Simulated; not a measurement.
# RbO3Pr, r2SCAN: a self-consistent calculation at fixed positions

Program: an electronic-structure code (development build), plane waves with its own PAW datasets. The cell is a known structure type with other elements put in, at an estimated volume. It was generated, and needn't be a real material.

## Input

Lengths are in Å, energies in eV and positions fractional. Keys for the starting density, mixing and convergence are left out.

```yaml
crystal:
  lattice:
    - [4.397924, 0.0, 0.0]
    - [0.0, 4.397924, 0.0]
    - [0.0, 0.0, 4.397924]
  atoms:
    - { symbol: Rb, position: [0.5, 0.5, 0.5] }
    - { symbol: O, position: [0.5, 0.0, 0.0] }
    - { symbol: O, position: [0.0, 0.5, 0.0] }
    - { symbol: O, position: [0.0, 0.0, 0.5] }
    - { symbol: Pr, position: [0.0, 0.0, 0.0] }
kpoints:
  mp_grid: { grid: [4, 4, 4], shift: [0.0, 0.0, 0.0] }
magnetization:
  spin_polarized: false
scf:
  occupations: { method: fermi_dirac }
  lower_state_search: "off"
hamiltonian:
  pseudopotentials: { kind: paw }
  xc: r2scan
basis:
  ecutwfc: 500
```

## Result

- Free energy: -11937.0380 eV per cell, -2387.4076 eV per atom (its zero depends on the PAW datasets)
- Energy extrapolated to zero smearing: -11937.0329 eV per cell
- Valence electrons: 40
- k-points at the start of the run: 10
- Spin: not polarised

Electrons near each atom are the smooth valence density's integral over a sphere (radii in Å: Rb 1.40, O 0.95, Pr 1.40). The spheres may overlap, only waves up to 11 Å⁻¹ are summed, and the values aren't ionic charges.

| Atom | Electrons |
|---|---|
| Rb 1 | 7.48 |
| O 2 | 5.62 |
| O 3 | 5.62 |
| O 4 | 5.62 |
| Pr 5 | 10.67 |

Long-wave Fourier components of the smooth valence density, as its integral over the cell times exp(-iG·r), in electrons:

| h k l | d, Å | Re | Im |
|---|---|---|---|
| 0 0 1 | 4.398 | 7.60 | 0.00 |
| 0 1 0 | 4.398 | 7.60 | 0.00 |
| 1 0 0 | 4.398 | 7.60 | 0.00 |
| 0 1 1 | 3.110 | 5.47 | 0.00 |
| 0 1 -1 | 3.110 | 5.47 | 0.00 |
| 1 0 1 | 3.110 | 5.47 | 0.00 |
| 1 0 -1 | 3.110 | 5.47 | 0.00 |
| 1 1 0 | 3.110 | 5.47 | 0.00 |
| 1 -1 0 | 3.110 | 5.47 | 0.00 |
| 1 1 1 | 2.539 | -11.0 | 0.00 |
| 1 1 -1 | 2.539 | -11.0 | 0.00 |
| 1 -1 1 | 2.539 | -11.0 | 0.00 |
| 1 -1 -1 | 2.539 | -11.0 | 0.00 |
| 0 0 2 | 2.199 | 15.7 | 0.00 |

This state isn't known to be the ground state.
